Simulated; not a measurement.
# Pb2Dy2Au2, PBE: a self-consistent calculation at fixed positions

Program: an electronic-structure code (development build), plane waves with its own PAW datasets. The cell is strained, with displaced atoms. It was generated, and needn't be a real material.

## Input

Lengths are in Å, energies in eV and positions fractional. Keys for the starting density, mixing and convergence are left out.

```yaml
crystal:
  lattice:
    - [-3.380441, -0.004072, 3.378747]
    - [3.442671, 0.015461, 3.440977]
    - [0.019533, 6.715248, 0.011389]
  atoms:
    - { symbol: Pb, position: [0.995691, 0.995481, 0.996432] }
    - { symbol: Pb, position: [0.50028, 0.454833, 0.531553] }
    - { symbol: Dy, position: [0.029788, 0.965978, 0.460975] }
    - { symbol: Dy, position: [0.439052, 0.478073, 0.032427] }
    - { symbol: Au, position: [0.992543, 0.448368, 0.232842] }
    - { symbol: Au, position: [0.503811, 0.893478, 0.696868] }
kpoints:
  mp_grid: { grid: [4, 4, 3], shift: [0.5, 0.5, 0.5] }
magnetization:
  spin_polarized: false
scf:
  occupations: { method: fermi_dirac }
  lower_state_search: "off"
hamiltonian:
  pseudopotentials: { kind: paw }
  xc: pbe
basis:
  ecutwfc: 420
```

## Result

- Free energy: -71316.9173 eV per cell, -11886.1529 eV per atom (its zero depends on the PAW datasets)
- Energy extrapolated to zero smearing: -71316.1080 eV per cell
- Valence electrons: 106
- k-points at the start of the run: 24
- Spin: not polarised

Electrons near each atom are the smooth valence density's integral over a sphere (radii in Å: Pb 1.40, Dy 1.40, Au 1.40). The spheres may overlap, only waves up to 11 Å⁻¹ are summed, and the values aren't ionic charges.

| Atom | Electrons |
|---|---|
| Pb 1 | 12.15 |
| Pb 2 | 12.27 |
| Dy 3 | 17.98 |
| Dy 4 | 18.01 |
| Au 5 | 18.11 |
| Au 6 | 18.09 |

Long-wave Fourier components of the smooth valence density, as the integral over the cell of the density times exp(-iG·r), in electrons:

| h k l | d, Å | Re | Im |
|---|---|---|---|
| 0 0 1 | 6.715 | -3.37 | -6.14 |
| 0 1 0 | 4.867 | -2.35 | 3.25 |
| 1 0 0 | 4.779 | 0.92 | -7.67 |
| 0 1 1 | 3.953 | -27.3 | 16.3 |
| 0 1 -1 | 3.929 | -3.25 | -27.3 |
| 1 0 -1 | 3.897 | -1.24 | 27.2 |
| 1 0 1 | 3.891 | -4.22 | -32.3 |
| 1 -1 0 | 3.411 | 20.2 | 7.41 |
| 1 1 0 | 3.409 | 19.8 | -2.45 |
| 0 0 2 | 3.358 | 18.0 | -12.5 |
| 1 -1 -1 | 3.048 | 7.02 | 8.93 |
| 1 1 1 | 3.044 | 4.28 | 4.42 |
| 1 1 -1 | 3.036 | -2.67 | 7.81 |
| 1 -1 1 | 3.034 | -1.11 | 6.74 |

This state isn't known to be the ground state. Spin polarisation was switched off, and a magnetic state may lie much lower.
